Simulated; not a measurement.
# SmCuGa3, a composed functional: a self-consistent calculation at fixed positions

Program: an electronic-structure code (development build), plane waves with its own PAW datasets. The cell is strained, with displaced atoms. It was generated, and needn't be a real material.

## Input

Lengths are in Å, energies in eV and positions fractional. Keys for the starting density, mixing and convergence are left out.

```yaml
crystal:
  lattice:
    - [-0.009082, 4.185149, -0.080856]
    - [4.233015, -0.009082, 0.077427]
    - [2.013346, 2.191021, -5.195252]
  atoms:
    - { symbol: Sm, position: [0.200531, 0.133308, 0.69991] }
    - { symbol: Cu, position: [0.559022, 0.571728, 0.950258] }
    - { symbol: Ga, position: [0.878877, 0.372185, 0.227293] }
    - { symbol: Ga, position: [0.352811, 0.899234, 0.214071] }
    - { symbol: Ga, position: [0.847305, 0.76972, 0.47558] }
kpoints:
  mp_grid: { grid: [5, 5, 4], shift: [0.5, 0.5, 0.0] }
magnetization:
  spin_polarized: false
scf:
  occupations: { method: methfessel_paxton, width: 0.0476 }
hamiltonian:
  pseudopotentials: { kind: paw }
  xc: { exchange: r2scan, correlation: pbe }
basis:
  ecutwfc: 500
```

## Result

- Free energy: -26252.8292 eV per cell, -5250.5658 eV per atom (its zero depends on the PAW datasets)
- Energy extrapolated to zero smearing: -26252.8295 eV per cell
- Valence electrons: 74
- k-points at the start of the run: 51
- Spin: not polarised

Electrons near each atom are the smooth valence density's integral over a sphere (radii in Å: Sm 1.40, Cu 1.40, Ga 1.40). The spheres may overlap, only waves up to 11 Å⁻¹ are summed, and the values aren't ionic charges.

| Atom | Electrons |
|---|---|
| Sm 1 | 13.70 |
| Cu 2 | 18.70 |
| Ga 3 | 12.20 |
| Ga 4 | 12.46 |
| Ga 5 | 12.64 |

Long-wave Fourier components of the smooth valence density, as its integral over the cell times exp(-iG·r), in electrons:

| h k l | d, Å | Re | Im |
|---|---|---|---|
| 0 0 1 | 5.188 | 5.47 | -6.62 |
| 0 1 0 | 3.970 | -4.86 | 8.02 |
| 1 0 1 | 3.933 | -13.3 | -4.23 |
| 0 1 1 | 3.868 | -10.9 | 0.47 |
| 1 0 0 | 3.828 | -4.60 | 3.03 |
| 1 -1 0 | 2.979 | 12.5 | -8.89 |
| 1 1 1 | 2.970 | 10.7 | -17.1 |
| 0 1 -1 | 2.728 | -17.8 | -0.75 |
| 1 0 2 | 2.718 | -19.8 | 10.3 |
| 1 -1 1 | 2.646 | 0.39 | 31.4 |
| 0 1 2 | 2.630 | -22.4 | 7.51 |
| 1 0 -1 | 2.616 | -23.3 | 3.05 |
| 0 0 2 | 2.594 | -2.46 | 0.15 |
| 1 1 2 | 2.579 | -0.93 | 23.6 |

This state isn't known to be the ground state.
